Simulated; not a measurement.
# BaHSbGa, PBE: a self-consistent calculation at fixed positions

Program: an electronic-structure code (development build), plane waves with its own PAW datasets. The cell is a known structure type with other elements put in, at an estimated volume. It was generated, and needn't be a real material.

## Input

Lengths are in Å, energies in eV and positions fractional. Keys for the starting density, mixing and convergence are left out.

```yaml
crystal:
  lattice:
    - [4.490426, 0.0, 0.0]
    - [-2.245213, 3.888825, 0.0]
    - [0.0, 0.0, 5.501777]
  atoms:
    - { symbol: Ba, position: [0.0, 0.0, 0.0] }
    - { symbol: H, position: [0.6667, 0.3333, 0.8759] }
    - { symbol: Sb, position: [0.3333, 0.6667, 0.4555] }
    - { symbol: Ga, position: [0.6667, 0.3333, 0.5423] }
kpoints:
  mp_grid: { grid: [5, 5, 3], shift: [0.0, 0.0, 0.5] }
magnetization:
  spin_polarized: false
scf:
  occupations: { method: fermi_dirac }
  lower_state_search: "off"
hamiltonian:
  pseudopotentials: { kind: paw }
  xc: pbe
basis:
  ecutwfc: 420
```

## Result

- Free energy: -16234.7609 eV per cell, -4058.6902 eV per atom (its zero depends on the PAW datasets)
- Energy extrapolated to zero smearing: -16234.7333 eV per cell
- Valence electrons: 39
- k-points at the start of the run: 24
- Spin: not polarised

Electrons near each atom are the smooth valence density's integral over a sphere (radii in Å: Ba 1.40, H 0.66, Sb 1.40, Ga 1.40). The spheres may overlap, only waves up to 11 Å⁻¹ are summed, and the values aren't ionic charges.

| Atom | Electrons |
|---|---|
| Ba 1 | 7.35 |
| H 2 | 0.65 |
| Sb 3 | 13.27 |
| Ga 4 | 12.15 |

Long-wave Fourier components of the smooth valence density, as its integral over the cell times exp(-iG·r), in electrons:

| h k l | d, Å | Re | Im |
|---|---|---|---|
| 0 0 1 | 5.502 | -15.6 | 0.16 |
| 1 0 0 | 3.889 | -5.90 | 0.32 |
| 0 1 0 | 3.889 | -5.90 | -0.32 |
| 1 -1 0 | 3.889 | -5.91 | -0.32 |
| 0 1 1 | 3.176 | 17.2 | -0.60 |
| 0 1 -1 | 3.176 | 7.64 | -0.22 |
| 1 0 1 | 3.176 | 7.64 | 0.22 |
| 1 0 -1 | 3.176 | 17.2 | 0.60 |
| 1 -1 1 | 3.176 | 17.3 | -0.60 |
| 1 -1 -1 | 3.176 | 7.66 | -0.22 |
| 0 0 2 | 2.751 | 17.2 | 0.67 |
| 0 1 2 | 2.246 | -10.2 | -0.94 |
| 0 1 -2 | 2.246 | 1.44 | -0.68 |
| 1 0 2 | 2.246 | 1.44 | 0.68 |

This state isn't known to be the ground state.
